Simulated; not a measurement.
# N6Ni, a composed functional: a self-consistent calculation at fixed positions

Program: an electronic-structure code (development build), plane waves with its own PAW datasets. The system is an isolated atom, molecule or cluster in a periodic box.

## Input

Lengths are in Å, energies in eV and positions fractional. Keys for the starting density, mixing and convergence are left out.

```yaml
crystal:
  lattice:
    - [12.268641, 0.0, 0.0]
    - [0.0, 12.268641, 0.0]
    - [0.0, 0.0, 12.268641]
  atoms:
    - { symbol: "N", position: [0.377531886, 0.429292947, 0.415726613] }
    - { symbol: "N", position: [0.500012248, 0.35856468, 0.584273387] }
    - { symbol: "N", position: [0.377531886, 0.570707053, 0.584273387] }
    - { symbol: "N", position: [0.62249261, 0.429292947, 0.415726613] }
    - { symbol: "N", position: [0.500012248, 0.64143532, 0.415726613] }
    - { symbol: Ni, position: [0.5, 0.5, 0.5] }
    - { symbol: "N", position: [0.62249261, 0.570707053, 0.584273387] }
kpoints:
  mp_grid: { grid: [1, 1, 1], shift: [0.0, 0.0, 0.0] }
magnetization:
  spin_polarized: false
scf:
  occupations: { method: fermi_dirac, width: 0.0713 }
  lower_state_search: "off"
hamiltonian:
  pseudopotentials: { kind: paw }
  xc: { exchange: r2scan, correlation: pbesol }
basis:
  ecutwfc: 500
```

## Result

- Free energy: -8129.1097 eV per cell, -1161.3014 eV per atom (its zero depends on the PAW datasets)
- Energy extrapolated to zero smearing: -8128.9371 eV per cell
- Valence electrons: 48
- k-points at the start of the run: 1
- Spin: not polarised

Electrons near each atom are the smooth valence density's integral over a sphere (radii in Å: N 1.02, Ni 1.38). The spheres may overlap, only waves up to 11 Å⁻¹ are summed, and the values aren't ionic charges.

| Atom | Electrons |
|---|---|
| N 1 | 4.13 |
| N 2 | 4.13 |
| N 3 | 4.13 |
| N 4 | 4.13 |
| N 5 | 4.13 |
| Ni 6 | 18.13 |
| N 7 | 4.13 |

Long-wave Fourier components of the smooth valence density, as its integral over the cell times exp(-iG·r), in electrons:

| h k l | d, Å | Re | Im |
|---|---|---|---|
| 0 0 1 | 12.269 | -42.8 | 0.00 |
| 0 1 0 | 12.269 | -41.2 | 0.00 |
| 1 0 0 | 12.269 | -41.2 | 0.00 |
| 0 1 1 | 8.675 | 36.6 | 0.00 |
| 0 1 -1 | 8.675 | 37.4 | 0.00 |
| 1 0 1 | 8.675 | 37.0 | 0.00 |
| 1 0 -1 | 8.675 | 37.0 | 0.00 |
| 1 1 0 | 8.675 | 35.3 | 0.00 |
| 1 -1 0 | 8.675 | 35.3 | 0.00 |
| 1 1 1 | 7.083 | -32.8 | 0.00 |
| 1 1 -1 | 7.083 | -31.3 | 0.00 |
| 1 -1 1 | 7.083 | -31.3 | 0.00 |
| 1 -1 -1 | 7.083 | -32.8 | 0.00 |
| 0 0 2 | 6.134 | 29.8 | 0.00 |

This state isn't known to be the ground state.
